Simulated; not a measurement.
# SmSe2Cr2C, a composed functional: a self-consistent calculation at fixed positions

Program: an electronic-structure code (development build), plane waves with its own PAW datasets. The cell is a known structure type with other elements put in, at an estimated volume. It was generated, and needn't be a real material.

## Input

Lengths are in Å, energies in eV and positions fractional. Keys for the starting density, mixing and convergence are left out.

```yaml
crystal:
  lattice:
    - [4.307473, 0.0, 0.0]
    - [0.0, 4.307473, 0.0]
    - [0.0, 0.0, 5.673545]
  atoms:
    - { symbol: Sm, position: [0.0, 0.0, 0.0] }
    - { symbol: Se, position: [0.5, 0.5, 0.224] }
    - { symbol: Se, position: [0.5, 0.5, 0.776] }
    - { symbol: Cr, position: [0.0, 0.5, 0.5] }
    - { symbol: Cr, position: [0.5, 0.0, 0.5] }
    - { symbol: C, position: [0.0, 0.0, 0.5] }
kpoints:
  mp_grid: { grid: [3, 3, 2], shift: [0, 0, 0] }
magnetization:
  spin_polarized: false
scf:
  occupations: { method: fermi_dirac, width: 0.0166 }
hamiltonian:
  pseudopotentials: { kind: paw }
  xc:
    exchange: hjs_pbesol
    correlation: pbesol
    exx: { coeff: 0.316, omega: 0.246 }
basis:
  ecutwfc: 420
```

## Result

The hybrid ran on the mesh above. Its free energy and density were then corrected to a 4×4×3 mesh, by adding the change that a PBEsol run showed between the two meshes.

- Free energy: -26022.3277 eV per cell, -4337.0546 eV per atom (its zero depends on the PAW datasets)
- Valence electrons: 80
- Spin: not polarised

Electrons near each atom are the smooth valence density's integral over a sphere (radii in Å: Sm 1.40, Se 1.40, Cr 1.40, C 1.06). The spheres may overlap, only waves up to 11 Å⁻¹ are summed, and the values aren't ionic charges.

| Atom | Electrons |
|---|---|
| Sm 1 | 13.73 |
| Se 2 | 15.18 |
| Se 3 | 15.18 |
| Cr 4 | 13.39 |
| Cr 5 | 13.39 |
| C 6 | 3.65 |

Long-wave Fourier components of the smooth valence density, as its integral over the cell times exp(-iG·r), in electrons:

| h k l | d, Å | Re | Im |
|---|---|---|---|
| 0 0 1 | 5.673 | -10.6 | 0.00 |
| 0 1 0 | 4.308 | -11.3 | 0.00 |
| 1 0 0 | 4.308 | -11.3 | 0.00 |
| 0 1 1 | 3.431 | 3.27 | 0.00 |
| 0 1 -1 | 3.431 | 3.28 | 0.00 |
| 1 0 1 | 3.431 | 3.27 | 0.00 |
| 1 0 -1 | 3.431 | 3.28 | 0.00 |
| 1 1 0 | 3.046 | 14.3 | 0.00 |
| 1 -1 0 | 3.046 | 14.3 | 0.00 |
| 0 0 2 | 2.837 | 8.47 | 0.00 |
| 1 1 1 | 2.684 | 26.4 | 0.00 |
| 1 1 -1 | 2.684 | 26.4 | 0.00 |
| 1 -1 1 | 2.684 | 26.4 | 0.00 |
| 1 -1 -1 | 2.684 | 26.4 | 0.00 |

This state isn't known to be the ground state.
